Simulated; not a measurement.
# Ba2Si2, a composed functional: a self-consistent calculation at fixed positions

Program: an electronic-structure code (development build), plane waves with its own PAW datasets. The cell is a crystal's, with a point defect. It was generated, and needn't be a real material.

## Input

Lengths are in Å, energies in eV and positions fractional. Keys for the starting density, mixing and convergence are left out.

```yaml
crystal:
  lattice:
    - [5.082494, -0.017666, 0.015689]
    - [2.562204, -5.882919, 0.00987]
    - [-0.01289, 0.001403, -4.339823]
  atoms:
    - { symbol: Ba, position: [0.177825, 0.733569, 0.73478] }
    - { symbol: Si, position: [0.826049, 0.30133, 0.249665] }
    - { symbol: Ba, position: [0.458457, 0.151065, 0.777903] }
    - { symbol: Si, position: [0.561976, 0.872887, 0.243562] }
kpoints:
  mp_grid: { grid: [4, 3, 4], shift: [0.0, 0.0, 0.0] }
magnetization:
  spin_polarized: false
scf:
  occupations: { method: fermi_dirac }
  lower_state_search: "off"
hamiltonian:
  pseudopotentials: { kind: paw }
  xc: { exchange: r2scan, correlation: pbesol }
basis:
  ecutwfc: 500
```

## Result

- Free energy: -13229.7932 eV per cell, -3307.4483 eV per atom (its zero depends on the PAW datasets)
- Energy extrapolated to zero smearing: -13229.7431 eV per cell
- Valence electrons: 28
- k-points at the start of the run: 26
- Spin: not polarised

Electrons near each atom are the smooth valence density's integral over a sphere (radii in Å: Ba 1.40, Si 1.40). The spheres may overlap, only waves up to 11 Å⁻¹ are summed, and the values aren't ionic charges.

| Atom | Electrons |
|---|---|
| Ba 1 | 7.38 |
| Si 2 | 2.83 |
| Ba 3 | 7.60 |
| Si 4 | 3.25 |

Long-wave Fourier components of the smooth valence density, as its integral over the cell times exp(-iG·r), in electrons:

| h k l | d, Å | Re | Im |
|---|---|---|---|
| 0 1 0 | 5.874 | 4.67 | 0.56 |
| 1 1 0 | 4.677 | -0.25 | 4.22 |
| 1 0 0 | 4.653 | -4.55 | -3.76 |
| 0 0 1 | 4.340 | 0.56 | 6.71 |
| 0 1 -1 | 3.491 | 1.66 | -2.31 |
| 0 1 1 | 3.489 | -0.58 | 0.38 |
| 1 1 -1 | 3.190 | 4.77 | -0.39 |
| 1 0 -1 | 3.182 | -6.60 | 1.54 |
| 1 1 1 | 3.172 | -6.39 | 0.74 |
| 1 0 1 | 3.165 | 4.88 | -1.12 |
| 1 2 0 | 3.113 | -3.45 | 4.75 |
| 1 -1 0 | 3.091 | -6.18 | -3.34 |
| 0 2 0 | 2.937 | -5.13 | -2.04 |
| 2 1 0 | 2.541 | 5.09 | -2.09 |

This state isn't known to be the ground state.
